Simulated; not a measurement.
# H2ZrGa, PBE: a self-consistent calculation at fixed positions

Program: an electronic-structure code (development build), plane waves with its own PAW datasets. The cell is a known structure type with other elements put in, then strained and with its atoms displaced. It was generated, and needn't be a real material.

## Input

Lengths are in Å, energies in eV and positions fractional. Keys for the starting density, mixing and convergence are left out.

```yaml
crystal:
  lattice:
    - [-0.015306, 2.833162, 2.83368]
    - [2.811309, -0.021668, 2.840042]
    - [2.794828, 2.823043, -0.005187]
  atoms:
    - { symbol: H, position: [0.274438, 0.232706, 0.248056] }
    - { symbol: H, position: [0.829233, 0.716143, 0.654222] }
    - { symbol: Zr, position: [0.07341, 0.022751, 0.992479] }
    - { symbol: Ga, position: [0.556614, 0.433211, 0.561511] }
kpoints:
  mp_grid: { grid: [6, 6, 6], shift: [0.5, 0.0, 0.0] }
magnetization:
  spin_polarized: false
scf:
  occupations: { method: methfessel_paxton, width: 0.1191 }
  lower_state_search: "off"
hamiltonian:
  pseudopotentials: { kind: paw }
  xc: pbe
basis:
  ecutwfc: 420
```

## Result

- Free energy: -7997.9942 eV per cell, -1999.4986 eV per atom (its zero depends on the PAW datasets)
- Energy extrapolated to zero smearing: -7997.9938 eV per cell
- Valence electrons: 27
- k-points at the start of the run: 108
- Spin: not polarised

Electrons near each atom are the smooth valence density's integral over a sphere (radii in Å: H 0.66, Zr 1.40, Ga 1.40). The spheres may overlap, only waves up to 11 Å⁻¹ are summed, and the values aren't ionic charges.

| Atom | Electrons |
|---|---|
| H 1 | 0.58 |
| H 2 | 0.59 |
| Zr 3 | 10.11 |
| Ga 4 | 12.23 |

Long-wave Fourier components of the smooth valence density, as its integral over the cell times exp(-iG·r), in electrons:

| h k l | d, Å | Re | Im |
|---|---|---|---|
| 0 1 0 | 3.284 | -2.32 | -4.89 |
| 1 0 0 | 3.275 | -2.90 | 0.34 |
| 0 0 1 | 3.259 | -2.73 | 3.76 |
| 1 1 1 | 3.251 | -3.36 | -0.42 |
| 1 1 0 | 2.839 | 12.1 | -2.38 |
| 1 0 1 | 2.839 | 10.3 | -8.15 |
| 0 1 1 | 2.811 | 13.1 | -0.78 |
| 0 1 -1 | 2.012 | 8.69 | 4.31 |
| 1 -1 0 | 2.009 | 8.67 | -6.24 |
| 2 1 1 | 2.003 | 7.85 | -7.11 |
| 1 2 1 | 1.998 | 10.0 | -1.05 |
| 1 0 -1 | 1.997 | 10.2 | -1.72 |
| 1 1 2 | 1.986 | 8.54 | -5.64 |
| 1 -1 1 | 1.718 | -0.26 | 4.98 |

This state isn't known to be the ground state.
